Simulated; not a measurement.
# Sc6Si6Br4, r2SCAN: a self-consistent calculation at fixed positions

Program: an electronic-structure code (development build), plane waves with its own PAW datasets. The cell is a known structure type with other elements put in, then strained and with its atoms displaced. It was generated, and needn't be a real material.

## Input

Lengths are in Å, energies in eV and positions fractional. Keys for the starting density, mixing and convergence are left out.

```yaml
crystal:
  lattice:
    - [0.004176, 4.00791, 0.003337]
    - [8.634261, -1.994968, 0.008231]
    - [1.395211, -0.00686, -10.007768]
  atoms:
    - { symbol: Sc, position: [0.680411, 0.35065, 0.856675] }
    - { symbol: Sc, position: [0.315393, 0.644135, 0.143503] }
    - { symbol: Si, position: [0.101178, 0.181306, 0.72644] }
    - { symbol: Si, position: [0.891209, 0.819728, 0.280733] }
    - { symbol: Sc, position: [0.475418, 0.94134, 0.830827] }
    - { symbol: Sc, position: [0.526252, 0.042819, 0.166229] }
    - { symbol: Sc, position: [0.395646, 0.777416, 0.491809] }
    - { symbol: Sc, position: [0.621971, 0.2305, 0.506684] }
    - { symbol: Si, position: [0.985572, 0.951936, 0.622126] }
    - { symbol: Si, position: [0.0296, 0.050994, 0.377729] }
    - { symbol: Br, position: [0.303763, 0.606087, 0.867191] }
    - { symbol: Br, position: [0.690826, 0.400027, 0.138545] }
    - { symbol: Si, position: [0.089011, 0.135652, 0.946639] }
    - { symbol: Si, position: [0.909768, 0.859708, 0.046017] }
    - { symbol: Br, position: [0.784406, 0.543294, 0.618943] }
    - { symbol: Br, position: [0.228449, 0.449332, 0.386572] }
kpoints:
  mp_grid: { grid: [5, 2, 2], shift: [0.5, 0.5, 0.5] }
magnetization:
  spin_polarized: false
scf:
  occupations: { method: fermi_dirac }
  lower_state_search: "off"
hamiltonian:
  pseudopotentials: { kind: paw }
  xc: r2scan
total_charge: -1
basis:
  ecutwfc: 500
```

## Result

- Free energy: -27855.7206 eV per cell, -1740.9825 eV per atom (its zero depends on the PAW datasets)
- Energy extrapolated to zero smearing: -27855.6044 eV per cell
- Valence electrons: 119
- k-points at the start of the run: 10
- Spin: not polarised

Electrons near each atom are the smooth valence density's integral over a sphere (radii in Å: Sc 1.40, Si 1.40, Br 1.40). The spheres may overlap, only waves up to 11 Å⁻¹ are summed, and the values aren't ionic charges.

| Atom | Electrons |
|---|---|
| Sc 1 | 9.46 |
| Sc 2 | 9.45 |
| Si 3 | 3.62 |
| Si 4 | 3.55 |
| Sc 5 | 9.46 |
| Sc 6 | 9.46 |
| Sc 7 | 9.37 |
| Sc 8 | 9.36 |
| Si 9 | 3.40 |
| Si 10 | 3.40 |
| Br 11 | 6.19 |
| Br 12 | 6.18 |
| Si 13 | 3.61 |
| Si 14 | 3.53 |
| Br 15 | 6.21 |
| Br 16 | 6.22 |

Long-wave Fourier components of the smooth valence density, as its integral over the cell times exp(-iG·r), in electrons:

| h k l | d, Å | Re | Im |
|---|---|---|---|
| 0 0 1 | 10.009 | 1.74 | 0.18 |
| 0 1 0 | 8.555 | 1.97 | 0.59 |
| 0 1 1 | 6.994 | 6.28 | 0.93 |
| 0 1 -1 | 6.104 | -5.32 | 0.67 |
| 0 0 2 | 5.005 | 3.55 | 0.42 |
| 0 1 2 | 4.603 | 3.61 | 0.06 |
| 0 2 0 | 4.277 | 3.11 | 2.12 |
| 0 2 1 | 4.144 | 4.60 | -1.89 |
| 0 1 -2 | 4.083 | -8.15 | -0.54 |
| 1 0 0 | 3.904 | -24.1 | 0.44 |
| 1 -1 0 | 3.900 | -24.3 | 0.96 |
| 0 2 -1 | 3.752 | 19.0 | 0.28 |
| 1 -1 -1 | 3.675 | -9.03 | 0.54 |
| 1 0 1 | 3.674 | -8.93 | -0.17 |

This state isn't known to be the ground state.
